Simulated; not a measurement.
# Y3Ag3Fe3, PBE: a self-consistent calculation at fixed positions

Program: an electronic-structure code (development build), plane waves with its own PAW datasets. The cell is a known structure type with other elements put in, then strained and with its atoms displaced. It was generated, and needn't be a real material.

## Input

Lengths are in Å, energies in eV and positions fractional. Keys for the starting density, mixing and convergence are left out.

```yaml
crystal:
  lattice:
    - [3.908075, 6.466994, -0.087428]
    - [-3.911192, 6.468793, -0.00886]
    - [-0.042437, -0.030027, 4.12467]
  atoms:
    - { symbol: "Y", position: [0.581635, 0.414655, 0.516722] }
    - { symbol: "Y", position: [0.416447, 0.008204, 0.494091] }
    - { symbol: "Y", position: [0.004564, 0.589704, 0.486928] }
    - { symbol: Ag, position: [0.335651, 0.32947, 0.999135] }
    - { symbol: Ag, position: [0.67317, 0.651749, 0.008628] }
    - { symbol: Ag, position: [0.992035, 0.014643, 0.512137] }
    - { symbol: Fe, position: [0.259438, 0.750917, 0.003851] }
    - { symbol: Fe, position: [0.752708, 0.991982, 0.988398] }
    - { symbol: Fe, position: [0.985415, 0.259883, 0.981433] }
kpoints:
  mp_grid: { grid: [3, 3, 5], shift: [0.5, 0.5, 0.0] }
magnetization:
  spin_polarized: false
scf:
  occupations: { method: fermi_dirac }
  lower_state_search: "off"
hamiltonian:
  pseudopotentials: { kind: paw }
  xc: pbe
basis:
  ecutwfc: 420
```

## Result

- Free energy: -47754.7132 eV per cell, -5306.0792 eV per atom (its zero depends on the PAW datasets)
- Energy extrapolated to zero smearing: -47754.3509 eV per cell
- Valence electrons: 138
- k-points at the start of the run: 23
- Spin: not polarised

Electrons near each atom are the smooth valence density's integral over a sphere (radii in Å: Y 1.40, Ag 1.40, Fe 1.40). The spheres may overlap, only waves up to 11 Å⁻¹ are summed, and the values aren't ionic charges.

| Atom | Electrons |
|---|---|
| Y 1 | 8.75 |
| Y 2 | 8.72 |
| Y 3 | 8.72 |
| Ag 4 | 18.14 |
| Ag 5 | 18.14 |
| Ag 6 | 18.07 |
| Fe 7 | 15.13 |
| Fe 8 | 15.16 |
| Fe 9 | 15.18 |

Long-wave Fourier components of the smooth valence density, as its integral over the cell times exp(-iG·r), in electrons:

| h k l | d, Å | Re | Im |
|---|---|---|---|
| 0 1 0 | 6.693 | 6.47 | -2.17 |
| 1 0 0 | 6.689 | 7.81 | 2.37 |
| 1 1 0 | 6.467 | 8.85 | -1.07 |
| 0 0 1 | 4.124 | 33.8 | 2.52 |
| 1 -1 0 | 3.909 | 21.8 | 13.1 |
| 1 2 0 | 3.777 | 21.3 | 14.6 |
| 2 1 0 | 3.774 | 23.1 | -13.1 |
| 1 0 -1 | 3.550 | -10.3 | -0.95 |
| 0 1 1 | 3.526 | -9.70 | 3.22 |
| 1 1 -1 | 3.501 | -10.6 | -3.66 |
| 0 1 -1 | 3.496 | -15.8 | -0.64 |
| 1 0 1 | 3.472 | -12.4 | 3.01 |
| 1 1 1 | 3.454 | -10.6 | 0.99 |
| 0 2 0 | 3.346 | 0.56 | -1.77 |

This state isn't known to be the ground state.
